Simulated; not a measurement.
# Tl2B2Se4, PBE: a self-consistent calculation at fixed positions

Program: an electronic-structure code (development build), plane waves with its own PAW datasets. The cell is a known structure type with other elements put in, at an estimated volume. It was generated, and needn't be a real material.

## Input

Lengths are in Å, energies in eV and positions fractional. Keys for the starting density, mixing and convergence are left out.

```yaml
crystal:
  lattice:
    - [0.0, 0.0, 6.255545]
    - [3.925191, -3.925191, 3.127772]
    - [3.925191, 3.925191, -3.127772]
  atoms:
    - { symbol: Tl, position: [0.25, 0.0, 0.0] }
    - { symbol: Tl, position: [0.75, 0.0, 0.0] }
    - { symbol: B, position: [0.75, 0.5, 0.5] }
    - { symbol: B, position: [0.25, 0.5, 0.5] }
    - { symbol: Se, position: [0.657, 0.5, 0.814] }
    - { symbol: Se, position: [0.157, 0.186, 0.5] }
    - { symbol: Se, position: [0.343, 0.5, 0.186] }
    - { symbol: Se, position: [0.843, 0.814, 0.5] }
kpoints:
  mp_grid: { grid: [4, 3, 3], shift: [0.0, 0.5, 0.5] }
magnetization:
  spin_polarized: false
scf:
  occupations: { method: fermi_dirac }
  lower_state_search: "off"
hamiltonian:
  pseudopotentials: { kind: paw }
  xc: pbe
basis:
  ecutwfc: 420
```

## Result

- Free energy: -45075.8923 eV per cell, -5634.4865 eV per atom (its zero depends on the PAW datasets)
- Energy extrapolated to zero smearing: -45075.8874 eV per cell
- Valence electrons: 96
- k-points at the start of the run: 14
- Spin: not polarised

Electrons near each atom are the smooth valence density's integral over a sphere (radii in Å: Tl 1.40, B 1.15, Se 1.40). The spheres may overlap, only waves up to 11 Å⁻¹ are summed, and the values aren't ionic charges.

| Atom | Electrons |
|---|---|
| Tl 1 | 11.18 |
| Tl 2 | 11.18 |
| B 3 | 2.29 |
| B 4 | 2.29 |
| Se 5 | 14.89 |
| Se 6 | 14.89 |
| Se 7 | 14.89 |
| Se 8 | 14.89 |

Long-wave Fourier components of the smooth valence density, as its integral over the cell times exp(-iG·r), in electrons:

| h k l | d, Å | Re | Im |
|---|---|---|---|
| 0 1 0 | 5.551 | -0.73 | 0.00 |
| 0 0 1 | 5.551 | -0.73 | 0.00 |
| 0 1 1 | 3.925 | 1.37 | 0.00 |
| 0 1 -1 | 3.925 | 1.37 | 0.00 |
| 2 1 -1 | 3.128 | 27.9 | 0.00 |
| 1 2 0 | 3.062 | -33.8 | 0.00 |
| 1 0 1 | 3.062 | -33.8 | 0.00 |
| 1 1 1 | 3.062 | 33.8 | 0.00 |
| 1 2 -1 | 3.062 | 33.8 | 0.00 |
| 1 -1 0 | 3.062 | 33.8 | 0.00 |
| 1 -1 -1 | 3.062 | -33.8 | 0.00 |
| 1 0 -2 | 3.062 | 33.8 | 0.00 |
| 1 1 -2 | 3.062 | -33.8 | 0.00 |
| 0 2 0 | 2.776 | 20.8 | 0.00 |

This state isn't known to be the ground state.
